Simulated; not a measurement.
# Pb2Ni3S2, r2SCAN +U: a self-consistent calculation at fixed positions

Program: an electronic-structure code (development build), plane waves with its own PAW datasets. The cell matches entry 9000048 of the Crystallography Open Database, at 0.997 times its volume per atom.

## Input

Lengths are in Å, energies in eV and positions fractional. Keys for the starting density, mixing and convergence are left out.

```yaml
crystal:
  lattice:
    - [5.57012206, 0.0, 0.0]
    - [2.78506103, 4.82386955, 0.0]
    - [2.78506103, 1.60795319, 4.54798069]
  atoms:
    - { symbol: Pb, position: [0.0, 0.0, 0.0], spin: 0.0 }
    - { symbol: Pb, position: [0.5, 0.5, 0.5], spin: 0.0 }
    - { symbol: Ni, position: [0.5, 0.0, 0.0], spin: 2.0 }
    - { symbol: Ni, position: [0.0, 0.5, 0.0], spin: 2.0 }
    - { symbol: Ni, position: [0.0, 0.0, 0.5], spin: 2.0 }
    - { symbol: S, position: [0.285, 0.285, 0.285], spin: 0.0 }
    - { symbol: S, position: [0.715, 0.715, 0.715], spin: 0.0 }
kpoints:
  mp_grid: { grid: [4, 4, 4], shift: [0.0, 0.0, 0.0] }
magnetization:
  spin_polarized: true
scf:
  occupations: { method: methfessel_paxton, width: 0.0281 }
hamiltonian:
  pseudopotentials: { kind: paw }
  xc: r2scan
  hubbard:
    projectors: all-electron-ortho-atomic
    sites: [{ species: Ni, l: d, u: 7.17, j: 0.69 }]
basis:
  ecutwfc: 500
```

## Result

- Free energy: -43185.0338 eV per cell, -6169.2905 eV per atom (its zero depends on the PAW datasets)
- Energy extrapolated to zero smearing: -43185.0337 eV per cell
- Valence electrons: 94
- k-points at the start of the run: 36 (the crystal's symmetry wasn't imposed)
- Spin: collinear
- Total spin moment of the cell: about 1.5 μB

Electrons near each atom are the smooth valence density's integral over a sphere (radii in Å: Pb 1.40, Ni 1.38, S 1.32). The spheres may overlap, only waves up to 11 Å⁻¹ are summed, and the values aren't ionic charges. The spin moments are the program's own, from other spheres that don't overlap.

| Atom | Electrons | Spin moment, μB |
|---|---|---|
| Pb 1 | 11.97 | -0.01 |
| Pb 2 | 12.06 | -0.13 |
| Ni 3 | 17.74 | 0.80 |
| Ni 4 | 17.74 | 0.80 |
| Ni 5 | 17.74 | 0.80 |
| S 6 | 5.45 | -0.16 |
| S 7 | 5.45 | -0.16 |

Long-wave Fourier components of the smooth valence density, as its integral over the cell times exp(-iG·r), in electrons:

| h k l | d, Å | Re | Im |
|---|---|---|---|
| 0 1 0 | 4.548 | 13.9 | 0.00 |
| 1 0 0 | 4.548 | 13.9 | 0.00 |
| 1 1 1 | 4.548 | -42.2 | 0.00 |
| 0 0 1 | 4.548 | 13.9 | 0.00 |
| 1 0 1 | 3.939 | -3.12 | 0.00 |
| 1 1 0 | 3.939 | -3.12 | 0.00 |
| 0 1 1 | 3.939 | -3.12 | 0.00 |
| 1 2 1 | 2.785 | 3.44 | 0.00 |
| 1 -1 0 | 2.785 | 5.15 | 0.00 |
| 2 1 1 | 2.785 | 3.44 | 0.00 |
| 0 1 -1 | 2.785 | 5.15 | 0.00 |
| 1 0 -1 | 2.785 | 5.15 | 0.00 |
| 1 1 2 | 2.785 | 3.44 | 0.00 |
| 0 2 1 | 2.375 | 13.9 | 0.00 |

This state isn't known to be the ground state.
